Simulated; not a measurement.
# Ba2Ti2O6, r2SCAN: a self-consistent calculation at fixed positions

Program: an electronic-structure code (development build), plane waves with its own PAW datasets. The cell matches entry 9014627 of the Crystallography Open Database, at 1.004 times its volume per atom.

## Input

Lengths are in Å, energies in eV and positions fractional. Keys for the starting density, mixing and convergence are left out.

```yaml
crystal:
  lattice:
    - [-3.98611586, 2.83942911, 2.84914255]
    - [0.0, -2.83942911, 2.84914255]
    - [-3.98611586, -2.83942911, -2.84914255]
  atoms:
    - { symbol: Ba, position: [0.0, 0.0, 0.0] }
    - { symbol: Ba, position: [0.5, 0.0, 0.5] }
    - { symbol: Ti, position: [0.00715, 0.5143, 0.49285] }
    - { symbol: Ti, position: [0.50715, 0.5143, 0.99285] }
    - { symbol: O, position: [0.2445, 0.489, 0.7555] }
    - { symbol: O, position: [0.7445, 0.489, 0.2555] }
    - { symbol: O, position: [0.002215, 0.99223, 0.497785] }
    - { symbol: O, position: [0.502215, 0.99223, 0.997785] }
    - { symbol: O, position: [0.246115, 0.50443, 0.253885] }
    - { symbol: O, position: [0.746115, 0.50443, 0.753885] }
kpoints:
  mp_grid: { grid: [3, 5, 3], shift: [0.5, 0.5, 0.5] }
magnetization:
  spin_polarized: true
scf:
  occupations: { method: fermi_dirac, width: 0.1247 }
hamiltonian:
  pseudopotentials: { kind: paw }
  xc: r2scan
basis:
  ecutwfc: 500
```

## Result

- Free energy: -20367.6030 eV per cell, -2036.7603 eV per atom (its zero depends on the PAW datasets)
- Energy extrapolated to zero smearing: -20367.6030 eV per cell
- Valence electrons: 80
- k-points at the start of the run: 16
- Spin: collinear, with every site's spin moment under 0.01 μB

Electrons near each atom are the smooth valence density's integral over a sphere (radii in Å: Ba 1.40, Ti 1.40, O 0.95). The spheres may overlap, only waves up to 11 Å⁻¹ are summed, and the values aren't ionic charges.

| Atom | Electrons |
|---|---|
| Ba 1 | 7.44 |
| Ba 2 | 7.44 |
| Ti 3 | 11.67 |
| Ti 4 | 11.67 |
| O 5 | 5.74 |
| O 6 | 5.74 |
| O 7 | 5.74 |
| O 8 | 5.74 |
| O 9 | 5.74 |
| O 10 | 5.74 |

Long-wave Fourier components of the smooth valence density, as its integral over the cell times exp(-iG·r), in electrons:

| h k l | d, Å | Re | Im |
|---|---|---|---|
| 1 0 -1 | 4.022 | -17.0 | 1.66 |
| 0 1 0 | 4.022 | -17.0 | 1.66 |
| 1 0 1 | 3.986 | -17.0 | 0.00 |
| 1 1 -1 | 2.849 | 10.8 | -1.68 |
| 1 -1 -1 | 2.839 | 11.1 | 0.00 |
| 0 0 2 | 2.831 | 10.9 | 2.54 |
| 1 1 1 | 2.831 | 10.9 | -2.54 |
| 2 0 0 | 2.831 | 10.9 | -2.54 |
| 1 -1 1 | 2.831 | 10.9 | 2.54 |
| 0 1 -2 | 2.318 | 14.4 | 3.40 |
| 2 1 0 | 2.318 | 14.4 | 3.40 |
| 0 1 2 | 2.313 | 14.2 | 0.00 |
| 2 -1 0 | 2.313 | 14.2 | 0.00 |
| 2 0 -2 | 2.011 | 29.7 | -0.57 |

This state isn't known to be the ground state.
